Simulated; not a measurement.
# Pd2, a composed functional: a self-consistent calculation at fixed positions

Program: an electronic-structure code (development build), plane waves with its own PAW datasets. The cell is a known structure type with other elements put in, at an estimated volume. It was generated, and needn't be a real material.

## Input

Lengths are in Å, energies in eV and positions fractional. Keys for the starting density, mixing and convergence are left out.

```yaml
crystal:
  lattice:
    - [2.602708, 0.0, 0.0]
    - [-1.301354, 2.254013, 0.0]
    - [0.0, 0.0, 4.161693]
  atoms:
    - { symbol: Pd, position: [0.33333, 0.66667, 0.25] }
    - { symbol: Pd, position: [0.66666, 0.33333, 0.75] }
kpoints:
  mp_grid: { grid: [8, 8, 4], shift: [0.0, 0.0, 0.5] }
magnetization:
  spin_polarized: false
scf:
  occupations: { method: fermi_dirac }
  lower_state_search: "off"
hamiltonian:
  pseudopotentials: { kind: paw }
  xc: { exchange: r2scan, correlation: pbesol }
basis:
  ecutwfc: 500
```

## Result

- Free energy: -13987.1571 eV per cell, -6993.5785 eV per atom (its zero depends on the PAW datasets)
- Energy extrapolated to zero smearing: -13987.1122 eV per cell
- Valence electrons: 36
- k-points at the start of the run: 20
- Spin: not polarised

Electrons near each atom are the smooth valence density's integral over a sphere (radii in Å: Pd 1.40). The spheres may overlap, only waves up to 11 Å⁻¹ are summed, and the values aren't ionic charges.

| Atom | Electrons |
|---|---|
| Pd 1 | 17.92 |
| Pd 2 | 17.92 |

Long-wave Fourier components of the smooth valence density, as its integral over the cell times exp(-iG·r), in electrons:

| h k l | d, Å | Re | Im |
|---|---|---|---|
| 0 1 0 | 2.254 | -8.77 | 0.00 |
| 1 0 0 | 2.254 | -8.77 | 0.00 |
| 1 -1 0 | 2.254 | -8.77 | 0.00 |
| 0 0 2 | 2.081 | -15.7 | 0.00 |
| 0 1 1 | 1.982 | 12.7 | 0.00 |
| 0 1 -1 | 1.982 | -12.7 | 0.00 |
| 1 0 1 | 1.982 | -12.7 | 0.00 |
| 1 0 -1 | 1.982 | 12.7 | 0.00 |
| 1 -1 1 | 1.982 | 12.7 | 0.00 |
| 1 -1 -1 | 1.982 | -12.7 | 0.00 |
| 0 1 2 | 1.529 | 4.43 | 0.00 |
| 0 1 -2 | 1.529 | 4.43 | 0.00 |
| 1 0 2 | 1.529 | 4.43 | 0.00 |
| 1 0 -2 | 1.529 | 4.43 | 0.00 |

This state isn't known to be the ground state.
